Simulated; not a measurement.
# GeAuCa3, a composed functional: a self-consistent calculation at fixed positions

Program: an electronic-structure code (development build), plane waves with its own PAW datasets. The cell is a known structure type with other elements put in, then strained and with its atoms displaced. It was generated, and needn't be a real material.

## Input

Lengths are in Å, energies in eV and positions fractional. Keys for the starting density, mixing and convergence are left out.

```yaml
crystal:
  lattice:
    - [5.035932, 0.002578, -0.007976]
    - [0.002578, 4.942343, -0.0002]
    - [-0.007976, -0.0002, 5.075094]
  atoms:
    - { symbol: Ge, position: [0.493037, 0.502269, 0.493667] }
    - { symbol: Au, position: [0.001258, 0.013406, 0.015158] }
    - { symbol: Ca, position: [0.028091, 0.488767, 0.507245] }
    - { symbol: Ca, position: [0.511511, 0.014522, 0.498458] }
    - { symbol: Ca, position: [0.501161, 0.489402, 0.988903] }
kpoints:
  mp_grid: { grid: [4, 4, 4], shift: [0.5, 0.0, 0.0] }
magnetization:
  spin_polarized: false
scf:
  occupations: { method: gaussian, width: 0.0147 }
  lower_state_search: "off"
hamiltonian:
  pseudopotentials: { kind: paw }
  xc: { exchange: { pbe: 0.8, slater: 0.2 }, correlation: pbe }
basis:
  ecutwfc: 420
```

## Result

- Free energy: -22756.0817 eV per cell, -4551.2163 eV per atom (its zero depends on the PAW datasets)
- Energy extrapolated to zero smearing: -22756.0808 eV per cell
- Valence electrons: 63
- k-points at the start of the run: 32
- Spin: not polarised

Electrons near each atom are the smooth valence density's integral over a sphere (radii in Å: Ge 1.40, Au 1.40, Ca 1.40). The spheres may overlap, only waves up to 11 Å⁻¹ are summed, and the values aren't ionic charges.

| Atom | Electrons |
|---|---|
| Ge 1 | 13.69 |
| Au 2 | 17.70 |
| Ca 3 | 8.70 |
| Ca 4 | 8.74 |
| Ca 5 | 8.67 |

Long-wave Fourier components of the smooth valence density, as its integral over the cell times exp(-iG·r), in electrons:

| h k l | d, Å | Re | Im |
|---|---|---|---|
| 0 0 1 | 5.075 | -4.28 | -1.20 |
| 1 0 0 | 5.036 | -4.29 | -1.44 |
| 0 1 0 | 4.942 | -4.23 | -2.93 |
| 1 0 -1 | 3.580 | 17.9 | 2.06 |
| 1 0 1 | 3.569 | 18.0 | 0.14 |
| 0 1 -1 | 3.541 | 17.8 | 0.96 |
| 0 1 1 | 3.541 | 17.7 | -2.30 |
| 1 1 0 | 3.529 | 17.8 | 1.19 |
| 1 -1 0 | 3.526 | 17.9 | 2.62 |
| 1 1 -1 | 2.901 | 18.1 | -1.23 |
| 1 -1 -1 | 2.898 | 17.8 | -0.06 |
| 1 1 1 | 2.894 | 17.8 | -3.75 |
| 1 -1 1 | 2.893 | 18.0 | -2.56 |
| 0 0 2 | 2.538 | 32.7 | -0.89 |

This state isn't known to be the ground state.
